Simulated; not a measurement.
# KAuF6, Hartree-Fock: a self-consistent calculation at fixed positions

Program: an electronic-structure code (development build), plane waves with its own PAW datasets. The cell is strained, with displaced atoms. It was generated, and needn't be a real material.

## Input

Lengths are in Å, energies in eV and positions fractional. Keys for the starting density, mixing and convergence are left out.

```yaml
crystal:
  lattice:
    - [3.859702, 2.197066, 2.434644]
    - [-3.882618, 2.325094, 2.356249]
    - [0.099418, -4.349014, 2.241787]
  atoms:
    - { symbol: K, position: [0.492685, 0.486078, 0.493555] }
    - { symbol: Au, position: [0.994835, 0.997178, 0.999004] }
    - { symbol: F, position: [0.274058, 0.27661, 0.93887] }
    - { symbol: F, position: [0.947732, 0.280203, 0.262116] }
    - { symbol: F, position: [0.275241, 0.930371, 0.273559] }
    - { symbol: F, position: [0.072084, 0.743762, 0.720947] }
    - { symbol: F, position: [0.714516, 0.73092, 0.045629] }
    - { symbol: F, position: [0.729102, 0.026904, 0.711909] }
kpoints:
  mp_grid: { grid: [2, 2, 2], shift: [0, 0, 0] }
magnetization:
  spin_polarized: false
scf:
  occupations: { method: fermi_dirac }
hamiltonian:
  pseudopotentials: { kind: paw }
  xc: hf
basis:
  ecutwfc: 420
```

## Result

The hybrid ran on the mesh above. Its free energy and density were then corrected to a 4×4×4 mesh, by adding the change that a PBE run showed between the two meshes.

- Free energy: -19330.3223 eV per cell, -2416.2903 eV per atom (its zero depends on the PAW datasets)
- Valence electrons: 70
- k-points at the start of the run: 8
- Spin: not polarised

Electrons near each atom are the smooth valence density's integral over a sphere (radii in Å: K 1.40, Au 1.40, F 0.96). The spheres may overlap, only waves up to 11 Å⁻¹ are summed, and the values aren't ionic charges.

| Atom | Electrons |
|---|---|
| K 1 | 7.81 |
| Au 2 | 19.07 |
| F 3 | 6.79 |
| F 4 | 6.90 |
| F 5 | 6.80 |
| F 6 | 6.88 |
| F 7 | 6.81 |
| F 8 | 6.84 |

Long-wave Fourier components of the smooth valence density, as the integral over the cell of the density times exp(-iG·r), in electrons:

| h k l | d, Å | Re | Im |
|---|---|---|---|
| 1 0 0 | 4.908 | 15.7 | -0.70 |
| 0 1 0 | 4.891 | 17.0 | 1.47 |
| 0 0 1 | 4.699 | 15.9 | 0.20 |
| 0 1 -1 | 3.883 | 20.1 | -1.23 |
| 1 -1 0 | 3.869 | 20.4 | 1.34 |
| 1 0 -1 | 3.771 | 19.1 | 0.41 |
| 1 1 0 | 3.165 | 11.0 | 0.94 |
| 1 0 1 | 3.112 | 10.6 | 0.65 |
| 1 -1 1 | 3.046 | 18.1 | 3.01 |
| 0 1 1 | 3.045 | 8.88 | 1.43 |
| 1 1 -1 | 3.045 | 17.8 | -0.79 |
| 1 -1 -1 | 2.931 | 17.6 | -1.05 |
| 2 0 0 | 2.454 | 1.73 | -0.26 |
| 0 2 0 | 2.445 | 2.14 | 5.00 |

This state isn't known to be the ground state.
